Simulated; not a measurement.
# AuYb3Cr5, PBE: a self-consistent calculation at fixed positions

Program: an electronic-structure code (development build), plane waves with its own PAW datasets. The system is an isolated atom, molecule or cluster in a periodic box.

## Input

Lengths are in Å, energies in eV and positions fractional. Keys for the starting density, mixing and convergence are left out.

```yaml
crystal:
  lattice:
    - [14.853642, 0.0, 0.0]
    - [0.0, 14.853642, 0.0]
    - [0.0, 0.0, 14.853642]
  atoms:
    - { symbol: Au, position: [0.5, 0.5, 0.5] }
    - { symbol: Yb, position: [0.5, 0.298244729, 0.5] }
    - { symbol: Cr, position: [0.600877636, 0.399122364, 0.600877636] }
    - { symbol: Cr, position: [0.600877636, 0.399122364, 0.399122364] }
    - { symbol: Yb, position: [0.701755271, 0.5, 0.5] }
    - { symbol: Cr, position: [0.600877636, 0.600877636, 0.600877636] }
    - { symbol: Yb, position: [0.5, 0.5, 0.701755271] }
    - { symbol: Cr, position: [0.399122364, 0.600877636, 0.600877636] }
    - { symbol: Cr, position: [0.600877636, 0.600877636, 0.399122364] }
kpoints:
  mp_grid: { grid: [1, 1, 1], shift: [0.0, 0.0, 0.0] }
magnetization:
  spin_polarized: false
scf:
  occupations: { method: gaussian, width: 0.0236 }
  lower_state_search: "off"
hamiltonian:
  pseudopotentials: { kind: paw }
  xc: pbe
basis:
  ecutwfc: 420
```

## Result

- Free energy: -71396.2768 eV per cell, -7932.9196 eV per atom (its zero depends on the PAW datasets)
- Energy extrapolated to zero smearing: -71396.2688 eV per cell
- Valence electrons: 161
- k-points at the start of the run: 1
- Spin: not polarised

Electrons near each atom are the smooth valence density's integral over a sphere (radii in Å: Au 1.40, Yb 1.40, Cr 1.40). The spheres may overlap, only waves up to 11 Å⁻¹ are summed, and the values aren't ionic charges.

| Atom | Electrons |
|---|---|
| Au 1 | 18.03 |
| Yb 2 | 22.16 |
| Cr 3 | 13.32 |
| Cr 4 | 13.15 |
| Yb 5 | 22.38 |
| Cr 6 | 13.15 |
| Yb 7 | 22.28 |
| Cr 8 | 12.95 |
| Cr 9 | 12.97 |

Long-wave Fourier components of the smooth valence density, as its integral over the cell times exp(-iG·r), in electrons:

| h k l | d, Å | Re | Im |
|---|---|---|---|
| 0 0 1 | 14.854 | -128 | 30.5 |
| 0 1 0 | 14.854 | -128 | -14.3 |
| 1 0 0 | 14.854 | -128 | 46.9 |
| 0 1 1 | 10.503 | 94.3 | -12.8 |
| 0 1 -1 | 10.503 | 104 | 43.9 |
| 1 0 1 | 10.503 | 104 | -69.8 |
| 1 0 -1 | 10.503 | 94.3 | -12.9 |
| 1 1 0 | 10.503 | 104 | -25.8 |
| 1 -1 0 | 10.503 | 94.1 | -56.8 |
| 1 1 1 | 8.576 | -76.6 | 49.7 |
| 1 1 -1 | 8.576 | -76.9 | -8.95 |
| 1 -1 1 | 8.576 | -76.6 | 77.2 |
| 1 -1 -1 | 8.576 | -61.8 | 29.4 |
| 0 0 2 | 7.427 | 63.1 | -25.1 |

This state isn't known to be the ground state.
